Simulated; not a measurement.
# Se2Tm6Fe, a composed functional: a self-consistent calculation at fixed positions

Program: an electronic-structure code (development build), plane waves with its own PAW datasets. The cell is a known structure type with other elements put in, then strained and with its atoms displaced. It was generated, and needn't be a real material.

## Input

Lengths are in Å, energies in eV and positions fractional. Keys for the starting density, mixing and convergence are left out.

```yaml
crystal:
  lattice:
    - [7.999021, -0.001029, 0.007826]
    - [-4.000401, 6.936138, -0.015715]
    - [0.003811, -0.006636, 3.895595]
  atoms:
    - { symbol: Se, position: [0.329064, 0.664174, 0.991201] }
    - { symbol: Se, position: [0.65811, 0.327174, 0.994811] }
    - { symbol: Tm, position: [0.578633, 0.989115, 0.518459] }
    - { symbol: Tm, position: [0.404074, 0.407062, 0.493962] }
    - { symbol: Tm, position: [0.995532, 0.602, 0.50032] }
    - { symbol: Fe, position: [0.990587, 0.992274, 0.518076] }
    - { symbol: Tm, position: [0.237105, 0.999852, 0.011898] }
    - { symbol: Tm, position: [0.760904, 0.761804, 0.003388] }
    - { symbol: Tm, position: [0.996645, 0.242841, 0.009425] }
kpoints:
  mp_grid: { grid: [3, 3, 5], shift: [0.5, 0.5, 0.5] }
magnetization:
  spin_polarized: false
scf:
  occupations: { method: fermi_dirac }
  lower_state_search: "off"
hamiltonian:
  pseudopotentials: { kind: paw }
  xc:
    exchange: { pbe: { weight: 1.0, kappa: 0.499, mu: 0.2668 } }
    correlation: pbe
basis:
  ecutwfc: 420
```

## Result

- Free energy: -93184.0687 eV per cell, -10353.7854 eV per atom (its zero depends on the PAW datasets)
- Energy extrapolated to zero smearing: -93183.0123 eV per cell
- Valence electrons: 186
- k-points at the start of the run: 23
- Spin: not polarised

Electrons near each atom are the smooth valence density's integral over a sphere (radii in Å: Se 1.40, Tm 1.40, Fe 1.40). The spheres may overlap, only waves up to 11 Å⁻¹ are summed, and the values aren't ionic charges.

| Atom | Electrons |
|---|---|
| Se 1 | 15.14 |
| Se 2 | 15.14 |
| Tm 3 | 20.89 |
| Tm 4 | 20.89 |
| Tm 5 | 20.91 |
| Fe 6 | 15.72 |
| Tm 7 | 21.03 |
| Tm 8 | 21.05 |
| Tm 9 | 21.00 |

Long-wave Fourier components of the smooth valence density, as its integral over the cell times exp(-iG·r), in electrons:

| h k l | d, Å | Re | Im |
|---|---|---|---|
| 0 1 0 | 6.936 | 10.8 | 2.75 |
| 1 -1 0 | 6.930 | 10.4 | -1.30 |
| 1 0 0 | 6.929 | 9.39 | -0.61 |
| 1 -2 0 | 4.003 | -1.87 | 2.16 |
| 1 1 0 | 4.003 | -1.33 | 4.29 |
| 2 -1 0 | 3.999 | 2.13 | -2.40 |
| 0 0 1 | 3.896 | 12.1 | 1.26 |
| 0 2 0 | 3.468 | 11.6 | 3.24 |
| 2 -2 0 | 3.465 | 11.9 | 0.09 |
| 2 0 0 | 3.464 | 16.8 | 3.48 |
| 0 1 -1 | 3.401 | 7.40 | -4.88 |
| 1 -1 1 | 3.401 | 3.71 | -0.85 |
| 1 0 -1 | 3.396 | 8.91 | 1.76 |
| 1 0 1 | 3.396 | 4.92 | -1.06 |

This state isn't known to be the ground state.
